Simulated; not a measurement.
# Sb2Fe2F4Si4, PBEsol: a self-consistent calculation at fixed positions

Program: an electronic-structure code (development build), plane waves with its own PAW datasets. The cell is a known structure type with other elements put in, then strained and with its atoms displaced. It was generated, and needn't be a real material.

## Input

Lengths are in Å, energies in eV and positions fractional. Keys for the starting density, mixing and convergence are left out.

```yaml
crystal:
  lattice:
    - [-1.6e-05, 5.235636, -3.9e-05]
    - [6.285739, -2.617838, 3.9e-05]
    - [1.393977, 3.7e-05, -5.634419]
  atoms:
    - { symbol: Sb, position: [0.184988, 0.991846, 0.746073] }
    - { symbol: Sb, position: [0.830826, 0.008205, 0.249005] }
    - { symbol: Fe, position: [0.469711, 0.476622, 0.011317] }
    - { symbol: Fe, position: [0.996996, 0.499092, 0.507323] }
    - { symbol: F, position: [0.713712, 0.389592, 0.825337] }
    - { symbol: F, position: [0.364242, 0.616644, 0.673246] }
    - { symbol: F, position: [0.255614, 0.603819, 0.18254] }
    - { symbol: F, position: [0.627194, 0.398021, 0.318624] }
    - { symbol: Si, position: [0.180187, 0.192472, 0.030317] }
    - { symbol: Si, position: [0.993925, 0.805944, 0.443378] }
    - { symbol: Si, position: [0.791438, 0.777576, 0.98773] }
    - { symbol: Si, position: [0.009652, 0.193226, 0.541741] }
kpoints:
  mp_grid: { grid: [4, 3, 3], shift: [0.0, 0.0, 0.0] }
magnetization:
  spin_polarized: false
scf:
  occupations: { method: fermi_dirac }
  lower_state_search: "off"
hamiltonian:
  pseudopotentials: { kind: paw }
  xc: pbesol
basis:
  ecutwfc: 420
```

## Result

- Free energy: -27382.4798 eV per cell, -2281.8733 eV per atom (its zero depends on the PAW datasets)
- Energy extrapolated to zero smearing: -27382.3281 eV per cell
- Valence electrons: 106
- k-points at the start of the run: 19
- Spin: not polarised

Electrons near each atom are the smooth valence density's integral over a sphere (radii in Å: Sb 1.40, Fe 1.40, F 0.96, Si 1.40). The spheres may overlap, only waves up to 11 Å⁻¹ are summed, and the values aren't ionic charges.

| Atom | Electrons |
|---|---|
| Sb 1 | 13.90 |
| Sb 2 | 14.22 |
| Fe 3 | 16.44 |
| Fe 4 | 16.02 |
| F 5 | 6.63 |
| F 6 | 6.61 |
| F 7 | 6.63 |
| F 8 | 6.63 |
| Si 9 | 4.67 |
| Si 10 | 4.31 |
| Si 11 | 3.86 |
| Si 12 | 4.18 |

Long-wave Fourier components of the smooth valence density, as its integral over the cell times exp(-iG·r), in electrons:

| h k l | d, Å | Re | Im |
|---|---|---|---|
| 0 1 0 | 6.102 | -20.3 | -1.85 |
| 0 0 1 | 5.634 | -0.15 | -1.21 |
| 1 -1 0 | 4.811 | 10.2 | -0.53 |
| 1 0 0 | 4.811 | 6.87 | -3.23 |
| 0 1 1 | 4.747 | -1.04 | -1.61 |
| 1 0 1 | 3.843 | -9.18 | -2.21 |
| 1 -1 -1 | 3.843 | 7.82 | 3.02 |
| 0 1 -1 | 3.718 | 0.46 | -3.14 |
| 1 -1 1 | 3.499 | 39.6 | -2.37 |
| 1 0 -1 | 3.499 | -38.2 | -1.30 |
| 1 -2 0 | 3.212 | 22.3 | 2.40 |
| 1 1 0 | 3.212 | 26.5 | 3.52 |
| 0 2 0 | 3.051 | 41.3 | 3.00 |
| 1 1 1 | 3.051 | 40.3 | 2.91 |

This state isn't known to be the ground state.
